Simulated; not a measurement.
# Cu2Si2Gd, r2SCAN: a self-consistent calculation at fixed positions

Program: an electronic-structure code (development build), plane waves with its own PAW datasets. The cell matches entry 1537732 of the Crystallography Open Database, at 1.043 times its volume per atom.

## Input

Lengths are in Å, energies in eV and positions fractional. Keys for the starting density, mixing and convergence are left out.

```yaml
crystal:
  lattice:
    - [0.0, 3.976973, 0.0]
    - [3.976973, 0.0, 0.0]
    - [1.988486, 1.988486, -5.066533]
  atoms:
    - { symbol: Cu, position: [0.75, 0.25, 0.5] }
    - { symbol: Cu, position: [0.25, 0.75, 0.5] }
    - { symbol: Si, position: [0.368, 0.368, 0.264] }
    - { symbol: Si, position: [0.632, 0.632, 0.736] }
    - { symbol: Gd, position: [0.0, 0.0, 0.0] }
  symmetry: { detect: false, time_reversal: true }
kpoints:
  mp_grid: { grid: [5, 5, 4], shift: [0.0, 0.0, 0.0] }
magnetization:
  spin_polarized: false
scf:
  occupations: { method: fermi_dirac }
  lower_state_search: standard
hamiltonian:
  pseudopotentials: { kind: paw }
  xc: r2scan
basis:
  ecutwfc: 500
```

## Result

- Free energy: -23881.5591 eV per cell, -4776.3118 eV per atom (its zero depends on the PAW datasets)
- Valence electrons: 64
- Spin: not polarised

Electrons near each atom are the smooth valence density's integral over a sphere (radii in Å: Cu 1.40, Si 1.40, Gd 1.40). The spheres may overlap, only waves up to 11 Å⁻¹ are summed, and the values aren't ionic charges.

| Atom | Electrons |
|---|---|
| Cu 1 | 18.98 |
| Cu 2 | 18.98 |
| Si 3 | 3.64 |
| Si 4 | 3.64 |
| Gd 5 | 15.85 |

Long-wave Fourier components of the smooth valence density, as its integral over the cell times exp(-iG·r), in electrons:

| h k l | d, Å | Re | Im |
|---|---|---|---|
| 0 0 1 | 5.066 | -20.3 | 0.00 |
| 0 1 0 | 3.702 | 9.92 | 0.00 |
| 1 0 0 | 3.702 | 9.92 | 0.00 |
| 0 1 1 | 3.702 | 9.92 | 0.00 |
| 1 0 1 | 3.702 | 9.92 | 0.00 |
| 1 -1 0 | 2.812 | -16.7 | 0.00 |
| 1 1 1 | 2.812 | -16.7 | 0.00 |
| 0 1 -1 | 2.575 | 10.1 | 0.00 |
| 1 0 -1 | 2.575 | 10.1 | 0.00 |
| 0 1 2 | 2.575 | 10.1 | 0.00 |
| 1 0 2 | 2.575 | 10.1 | 0.00 |
| 0 0 2 | 2.533 | 34.4 | 0.00 |
| 1 1 0 | 2.459 | 34.8 | 0.00 |
| 1 -1 1 | 2.459 | 34.8 | 0.00 |

This state isn't known to be the ground state.
